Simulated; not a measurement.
# NbRh3, PBE with spin-orbit coupling: a self-consistent calculation at fixed positions

Program: an electronic-structure code (development build), plane waves with its own PAW datasets. The cell matches entry 1523501 of the Crystallography Open Database, at 0.968 times its volume per atom.

## Input

Lengths are in Å, energies in eV and positions fractional. Keys for the starting density, mixing and convergence are left out.

```yaml
crystal:
  lattice:
    - [3.823599, 0.0, 0.0]
    - [0.0, 3.823599, 0.0]
    - [0.0, 0.0, 3.823599]
  atoms:
    - { symbol: Nb, position: [0.0, 0.0, 0.0] }
    - { symbol: Rh, position: [0.0, 0.5, 0.5] }
    - { symbol: Rh, position: [0.5, 0.0, 0.5] }
    - { symbol: Rh, position: [0.5, 0.5, 0.0] }
kpoints:
  mp_grid: { grid: [5, 5, 5], shift: [0.5, 0.5, 0.5] }
magnetization:
  noncollinear: true
  spin_orbit: true
scf:
  occupations: { method: fermi_dirac, width: 0.014 }
hamiltonian:
  pseudopotentials: { kind: paw_fr }
  xc: pbe
basis:
  ecutwfc: 420
```

## Result

- Free energy: -23769.3560 eV per cell, -5942.3390 eV per atom (its zero depends on the PAW datasets)
- Energy extrapolated to zero smearing: -23769.3552 eV per cell
- Valence electrons: 64
- k-points at the start of the run: 10
- Spin: spinor wavefunctions, with every site's spin moment under 0.01 μB

Electrons near each atom are the smooth valence density's integral over a sphere (radii in Å: Nb 1.40, Rh 1.40). The spheres may overlap, only waves up to 11 Å⁻¹ are summed, and the values aren't ionic charges.

| Atom | Electrons |
|---|---|
| Nb 1 | 11.59 |
| Rh 2 | 16.59 |
| Rh 3 | 16.59 |
| Rh 4 | 16.59 |

Long-wave Fourier components of the smooth valence density, as its integral over the cell times exp(-iG·r), in electrons:

| h k l | d, Å | Re | Im |
|---|---|---|---|
| 0 0 1 | 3.824 | -4.18 | 0.00 |
| 0 1 0 | 3.824 | -4.18 | 0.00 |
| 1 0 0 | 3.824 | -4.18 | 0.00 |
| 0 1 1 | 2.704 | -3.76 | 0.00 |
| 0 1 -1 | 2.704 | -3.76 | 0.00 |
| 1 0 1 | 2.704 | -3.76 | 0.00 |
| 1 0 -1 | 2.704 | -3.76 | 0.00 |
| 1 1 0 | 2.704 | -3.76 | 0.00 |
| 1 -1 0 | 2.704 | -3.76 | 0.00 |
| 1 1 1 | 2.208 | 27.3 | 0.00 |
| 1 1 -1 | 2.208 | 27.3 | 0.00 |
| 1 -1 1 | 2.208 | 27.3 | 0.00 |
| 1 -1 -1 | 2.208 | 27.3 | 0.00 |
| 0 0 2 | 1.912 | 21.9 | 0.00 |

This state isn't known to be the ground state.
